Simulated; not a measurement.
# Bi2O9SrTa2, a composed functional: a self-consistent calculation at fixed positions

Program: an electronic-structure code (development build), plane waves with its own PAW datasets. The cell is strained, with displaced atoms. It was generated, and needn't be a real material.

## Input

Lengths are in Å, energies in eV and positions fractional. Keys for the starting density, mixing and convergence are left out.

```yaml
crystal:
  lattice:
    - [-1.84095804, 1.87524956, 13.13886806]
    - [2.10886723, -1.91805171, 13.18739894]
    - [1.96720822, 2.0443019, -13.14555345]
  atoms:
    - { symbol: Bi, position: [0.20257283, 0.19603806, 0.99841508] }
    - { symbol: Bi, position: [0.79732758, 0.80012401, 0.99742045] }
    - { symbol: O, position: [0.50740555, 0.50216269, 0.00707493] }
    - { symbol: O, position: [0.35122745, 0.33899362, 0.99632458] }
    - { symbol: O, position: [0.64591167, 0.65132647, 0.99236348] }
    - { symbol: Sr, position: [0.99331056, 0.99499708, 0.99122285] }
    - { symbol: O, position: [0.75352002, 0.24822257, 0.50182687] }
    - { symbol: O, position: [0.24725786, 0.74642154, 0.49553488] }
    - { symbol: O, position: [0.57253409, 0.07269329, 0.49259144] }
    - { symbol: O, position: [0.07264086, 0.57408724, 0.49651425] }
    - { symbol: O, position: [0.42198537, 0.91936002, 0.49278214] }
    - { symbol: O, position: [0.93381126, 0.42460782, 0.50999797] }
    - { symbol: Ta, position: [0.41405156, 0.40562819, 0.99282805] }
    - { symbol: Ta, position: [0.58052554, 0.58556151, 0.99184207] }
kpoints:
  mp_grid: { grid: [5, 5, 6], shift: [0.5, 0.5, 0.0] }
magnetization:
  spin_polarized: false
scf:
  occupations: { method: fermi_dirac }
  lower_state_search: "off"
hamiltonian:
  pseudopotentials: { kind: paw }
  xc: { exchange: r2scan, correlation: pbe }
basis:
  ecutwfc: 500
```

## Result

- Free energy: -53385.7210 eV per cell, -3813.2658 eV per atom (its zero depends on the PAW datasets)
- Energy extrapolated to zero smearing: -53385.7117 eV per cell
- Valence electrons: 120
- k-points at the start of the run: 76
- Spin: not polarised

Electrons near each atom are the smooth valence density's integral over a sphere (radii in Å: Bi 1.40, O 0.95, Sr 1.40, Ta 1.40). The spheres may overlap, only waves up to 11 Å⁻¹ are summed, and the values aren't ionic charges.

| Atom | Electrons |
|---|---|
| Bi 1 | 12.39 |
| Bi 2 | 12.38 |
| O 3 | 5.69 |
| O 4 | 5.82 |
| O 5 | 5.86 |
| Sr 6 | 7.98 |
| O 7 | 5.64 |
| O 8 | 5.64 |
| O 9 | 5.77 |
| O 10 | 5.83 |
| O 11 | 5.77 |
| O 12 | 5.84 |
| Ta 13 | 11.98 |
| Ta 14 | 12.08 |

Long-wave Fourier components of the smooth valence density, as the integral over the cell of the density times exp(-iG·r), in electrons:

| h k l | d, Å | Re | Im |
|---|---|---|---|
| 1 1 -1 | 13.161 | 1.70 | -0.05 |
| 2 2 -2 | 6.580 | 4.42 | 0.23 |
| 3 3 -3 | 4.387 | -21.1 | 0.17 |
| 0 1 0 | 4.034 | -12.8 | -0.03 |
| 1 0 -1 | 4.009 | -13.8 | 0.20 |
| 0 1 -1 | 3.874 | -12.6 | 0.43 |
| 1 0 0 | 3.869 | -13.5 | -0.15 |
| 1 2 -1 | 3.721 | -3.51 | 0.66 |
| 2 1 -2 | 3.663 | -3.79 | 0.02 |
| 1 2 -2 | 3.580 | -3.41 | -0.07 |
| 2 1 -1 | 3.569 | -3.58 | 0.74 |
| 4 4 -4 | 3.290 | -12.3 | 0.44 |
| 2 3 -2 | 3.252 | 28.4 | 0.93 |
| 3 2 -3 | 3.188 | 28.2 | -0.10 |

This state isn't known to be the ground state.
